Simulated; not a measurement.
# Sr2H2Au2, LDA with spin-orbit coupling: a self-consistent calculation at fixed positions

Program: an electronic-structure code (development build), plane waves with its own PAW datasets. The cell is a known structure type with other elements put in, at an estimated volume. It was generated, and needn't be a real material.

## Input

Lengths are in Å, energies in eV and positions fractional. Keys for the starting density, mixing and convergence are left out.

```yaml
crystal:
  lattice:
    - [3.889222, 0.0, 0.0]
    - [0.0, 3.889222, 0.0]
    - [0.0, 0.0, 7.51863]
  atoms:
    - { symbol: Sr, position: [0.0, 0.5, 0.2] }
    - { symbol: Sr, position: [0.5, 0.0, 0.8] }
    - { symbol: H, position: [0.0, 0.0, 0.0] }
    - { symbol: H, position: [0.5, 0.5, 0.0] }
    - { symbol: Au, position: [0.0, 0.5, 0.7] }
    - { symbol: Au, position: [0.5, 0.0, 0.3] }
kpoints:
  mp_grid: { grid: [5, 5, 3], shift: [0.0, 0.0, 0.5] }
magnetization:
  noncollinear: true
  spin_orbit: true
scf:
  occupations: { method: fermi_dirac }
hamiltonian:
  pseudopotentials: { kind: paw_fr }
  xc: lda
basis:
  ecutwfc: 420
```

## Result

- Free energy: -32724.3485 eV per cell, -5454.0581 eV per atom (its zero depends on the PAW datasets)
- Energy extrapolated to zero smearing: -32724.3462 eV per cell
- Valence electrons: 60
- k-points at the start of the run: 12
- Spin: spinor wavefunctions, with every site's spin moment under 0.01 μB

Electrons near each atom are the smooth valence density's integral over a sphere (radii in Å: Sr 1.40, H 0.66, Au 1.40). The spheres may overlap, only waves up to 11 Å⁻¹ are summed, and the values aren't ionic charges.

| Atom | Electrons |
|---|---|
| Sr 1 | 8.22 |
| Sr 2 | 8.22 |
| H 3 | 0.61 |
| H 4 | 0.61 |
| Au 5 | 17.89 |
| Au 6 | 17.89 |

Long-wave Fourier components of the smooth valence density, as its integral over the cell times exp(-iG·r), in electrons:

| h k l | d, Å | Re | Im |
|---|---|---|---|
| 0 0 1 | 7.519 | -3.51 | 0.00 |
| 0 0 2 | 3.759 | -30.1 | 0.00 |
| 0 1 1 | 3.454 | 0.00 | -14.7 |
| 0 1 -1 | 3.454 | 0.00 | 14.7 |
| 1 0 1 | 3.454 | 0.00 | 14.7 |
| 1 0 -1 | 3.454 | 0.00 | -14.7 |
| 1 1 0 | 2.750 | -28.5 | 0.00 |
| 1 -1 0 | 2.750 | -28.5 | 0.00 |
| 0 1 2 | 2.703 | 0.00 | 17.2 |
| 0 1 -2 | 2.703 | 0.00 | -17.2 |
| 1 0 2 | 2.703 | 0.00 | -17.2 |
| 1 0 -2 | 2.703 | 0.00 | 17.2 |
| 1 1 1 | 2.583 | 5.21 | 0.00 |
| 1 1 -1 | 2.583 | 5.21 | 0.00 |

This state isn't known to be the ground state.
